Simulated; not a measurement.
# SmBaFe2O5, PBE: a self-consistent calculation at fixed positions

Program: an electronic-structure code (development build), plane waves with its own PAW datasets. The cell is a known structure type with other elements put in, then strained and with its atoms displaced. It was generated, and needn't be a real material.

## Input

Lengths are in Å, energies in eV and positions fractional. Keys for the starting density, mixing and convergence are left out.

```yaml
crystal:
  lattice:
    - [4.130072, 0.014519, 0.032532]
    - [0.014477, 4.081441, -0.012856]
    - [0.062683, -0.024842, 7.756471]
  atoms:
    - { symbol: Sm, position: [0.996154, 0.001965, 0.48841] }
    - { symbol: Ba, position: [0.030842, 0.033515, 0.999075] }
    - { symbol: Fe, position: [0.486841, 0.501034, 0.248856] }
    - { symbol: Fe, position: [0.493223, 0.508526, 0.766204] }
    - { symbol: O, position: [0.493289, 0.48832, 0.005749] }
    - { symbol: O, position: [0.468428, 0.017384, 0.337871] }
    - { symbol: O, position: [0.508126, 0.005466, 0.691723] }
    - { symbol: O, position: [0.970587, 0.504144, 0.309831] }
    - { symbol: O, position: [0.014957, 0.527832, 0.694201] }
kpoints:
  mp_grid: { grid: [4, 5, 3], shift: [0.5, 0.5, 0.5] }
magnetization:
  spin_polarized: false
scf:
  occupations: { method: fermi_dirac }
  lower_state_search: "off"
hamiltonian:
  pseudopotentials: { kind: paw }
  xc: pbe
basis:
  ecutwfc: 420
```

## Result

- Free energy: -25991.3996 eV per cell, -2887.9333 eV per atom (its zero depends on the PAW datasets)
- Energy extrapolated to zero smearing: -25990.9053 eV per cell
- Valence electrons: 88
- k-points at the start of the run: 30
- Spin: not polarised

Electrons near each atom are the smooth valence density's integral over a sphere (radii in Å: Sm 1.40, Ba 1.40, Fe 1.40, O 0.95). The spheres may overlap, only waves up to 11 Å⁻¹ are summed, and the values aren't ionic charges.

| Atom | Electrons |
|---|---|
| Sm 1 | 13.63 |
| Ba 2 | 7.35 |
| Fe 3 | 15.76 |
| Fe 4 | 15.79 |
| O 5 | 5.67 |
| O 6 | 5.59 |
| O 7 | 5.54 |
| O 8 | 5.58 |
| O 9 | 5.55 |

Long-wave Fourier components of the smooth valence density, as its integral over the cell times exp(-iG·r), in electrons:

| h k l | d, Å | Re | Im |
|---|---|---|---|
| 0 0 1 | 7.756 | -7.80 | -0.72 |
| 1 0 0 | 4.130 | -14.9 | -2.95 |
| 0 1 0 | 4.081 | -14.9 | -0.57 |
| 0 0 2 | 3.878 | -18.5 | 4.99 |
| 1 0 1 | 3.670 | -11.4 | -2.06 |
| 0 1 -1 | 3.621 | -11.2 | -1.19 |
| 1 0 -1 | 3.621 | -10.9 | -0.31 |
| 0 1 1 | 3.602 | -14.4 | -1.09 |
| 1 1 0 | 2.913 | 20.6 | 0.54 |
| 1 -1 0 | 2.893 | 20.8 | -0.26 |
| 1 0 2 | 2.850 | 27.5 | -0.58 |
| 0 1 -2 | 2.820 | 29.1 | -2.24 |
| 1 0 -2 | 2.805 | 26.8 | 2.06 |
| 0 1 2 | 2.802 | 30.1 | -1.81 |

This state isn't known to be the ground state.
